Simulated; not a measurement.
# Cr8F20Pb, r2SCAN +U: a self-consistent calculation at fixed positions

Program: an electronic-structure code (development build), plane waves with its own PAW datasets. The cell is a crystal's, with a point defect. It was generated, and needn't be a real material. It carries a charge of -1 e.

## Input

Lengths are in Å, energies in eV and positions fractional. Keys for the starting density, mixing and convergence are left out.

```yaml
crystal:
  lattice:
    - [3.811769, 8.323884, 6.64946]
    - [4.107656, -4.026545, -0.153198]
    - [0.394875, 3.857763, -6.324011]
  atoms:
    - { symbol: Cr, position: [0.998111, 0.000432, 0.998432], spin: 3.0 }
    - { symbol: Cr, position: [0.501689, 0.504912, 0.50069], spin: 3.0 }
    - { symbol: Cr, position: [0.998252, 0.509283, 0.501841], spin: 3.0 }
    - { symbol: Cr, position: [0.497964, 0.997405, 0.002063], spin: 3.0 }
    - { symbol: Cr, position: [0.252606, 0.752491, 0.253258], spin: 3.0 }
    - { symbol: Cr, position: [0.747615, 0.245739, 0.75729], spin: 3.0 }
    - { symbol: Cr, position: [0.246356, 0.241157, 0.754141], spin: 3.0 }
    - { symbol: Cr, position: [0.752071, 0.75921, 0.253799], spin: 3.0 }
    - { symbol: F, position: [0.02464, 0.717962, 0.778457] }
    - { symbol: F, position: [0.528438, 0.226271, 0.264239] }
    - { symbol: F, position: [0.475067, 0.769955, 0.723452] }
    - { symbol: F, position: [0.971401, 0.268395, 0.216205] }
    - { symbol: F, position: [0.131975, 0.277001, 0.954604] }
    - { symbol: F, position: [0.635225, 0.768097, 0.460051] }
    - { symbol: F, position: [0.344745, 0.747856, 0.026948] }
    - { symbol: F, position: [0.841814, 0.242011, 0.515683] }
    - { symbol: F, position: [0.365443, 0.238206, 0.548707] }
    - { symbol: F, position: [0.866696, 0.733678, 0.051636] }
    - { symbol: F, position: [0.162339, 0.749802, 0.468738] }
    - { symbol: F, position: [0.653814, 0.232262, 0.961016] }
    - { symbol: F, position: [0.137376, 0.962684, 0.162667] }
    - { symbol: F, position: [0.626395, 0.438948, 0.658095] }
    - { symbol: F, position: [0.115487, 0.310274, 0.572687] }
    - { symbol: F, position: [0.611337, 0.807273, 0.08007] }
    - { symbol: F, position: [0.369695, 0.557419, 0.333665] }
    - { symbol: F, position: [0.862987, 0.063865, 0.831336] }
    - { symbol: F, position: [0.390516, 0.193225, 0.926908] }
    - { symbol: F, position: [0.888281, 0.696589, 0.419343] }
    - { symbol: Pb, position: [0.768914, 0.639092, 0.601098] }
kpoints:
  mp_grid: { grid: [2, 4, 3], shift: [0.0, 0.5, 0.0] }
magnetization:
  spin_polarized: true
scf:
  occupations: { method: cold, width: 0.0492 }
hamiltonian:
  pseudopotentials: { kind: paw }
  xc: r2scan
  hubbard:
    projectors: all-electron-ortho-atomic
    sites: [{ species: Cr, l: d, u_eff: 3.75 }]
total_charge: -1
basis:
  ecutwfc: 500
```

## Result

- Free energy: -55175.8561 eV per cell, -1902.6157 eV per atom (its zero depends on the PAW datasets)
- Energy extrapolated to zero smearing: -55175.8561 eV per cell
- Valence electrons: 267
- k-points at the start of the run: 12
- Spin: collinear

Electrons near each atom are the smooth valence density's integral over a sphere (radii in Å: Cr 1.40, F 0.96, Pb 1.40). The spheres may overlap, only waves up to 11 Å⁻¹ are summed, and the values aren't ionic charges. The spin moments are the program's own, from other spheres that don't overlap.

| Atom | Electrons | Spin moment, μB |
|---|---|---|
| Cr 1 | 13.53 | 2.89 |
| Cr 2 | 13.79 | 2.96 |
| Cr 3 | 13.40 | 3.08 |
| Cr 4 | 13.49 | 2.67 |
| Cr 5 | 12.89 | 3.15 |
| Cr 6 | 13.22 | 3.28 |
| Cr 7 | 12.81 | 3.25 |
| Cr 8 | 12.99 | 3.31 |
| F 9 | 6.77 | 0.01 |
| F 10 | 6.77 | 0.01 |
| F 11 | 6.77 | 0.00 |
| F 12 | 6.76 | 0.00 |
| F 13 | 6.76 | 0.00 |
| F 14 | 6.82 | 0.03 |
| F 15 | 6.76 | 0.00 |
| F 16 | 6.76 | 0.01 |
| F 17 | 6.76 | -0.01 |
| F 18 | 6.76 | 0.00 |
| F 19 | 6.77 | 0.01 |
| F 20 | 6.78 | 0.00 |
| F 21 | 6.74 | -0.01 |
| F 22 | 6.94 | 0.02 |
| F 23 | 6.73 | 0.00 |
| F 24 | 6.74 | -0.01 |
| F 25 | 6.75 | 0.00 |
| F 26 | 6.78 | -0.01 |
| F 27 | 6.74 | -0.01 |
| F 28 | 6.85 | 0.02 |
| Pb 29 | 12.58 | 0.01 |

Long-wave Fourier components of the smooth valence density, as the integral over the cell of the density times exp(-iG·r), in electrons:

| h k l | d, Å | Re | Im |
|---|---|---|---|
| 1 0 0 | 10.595 | 0.66 | 13.0 |
| 0 0 1 | 6.917 | -8.86 | 6.52 |
| 1 0 -1 | 6.432 | 6.68 | -9.91 |
| 1 -1 0 | 5.416 | 13.7 | -5.77 |
| 1 0 1 | 5.311 | -12.3 | -8.42 |
| 2 0 0 | 5.298 | 2.66 | 3.06 |
| 0 1 0 | 5.161 | -4.88 | 8.15 |
| 0 1 -1 | 5.071 | 22.4 | -4.75 |
| 1 -1 1 | 4.934 | -2.38 | 10.0 |
| 2 0 -1 | 4.701 | 8.30 | 4.03 |
| 2 -1 0 | 4.543 | 7.17 | 5.09 |
| 1 1 -1 | 4.282 | 3.00 | 9.02 |
| 1 1 0 | 4.123 | -6.94 | -4.25 |
| 2 -1 1 | 4.046 | 94.3 | -1.63 |

This state isn't known to be the ground state.
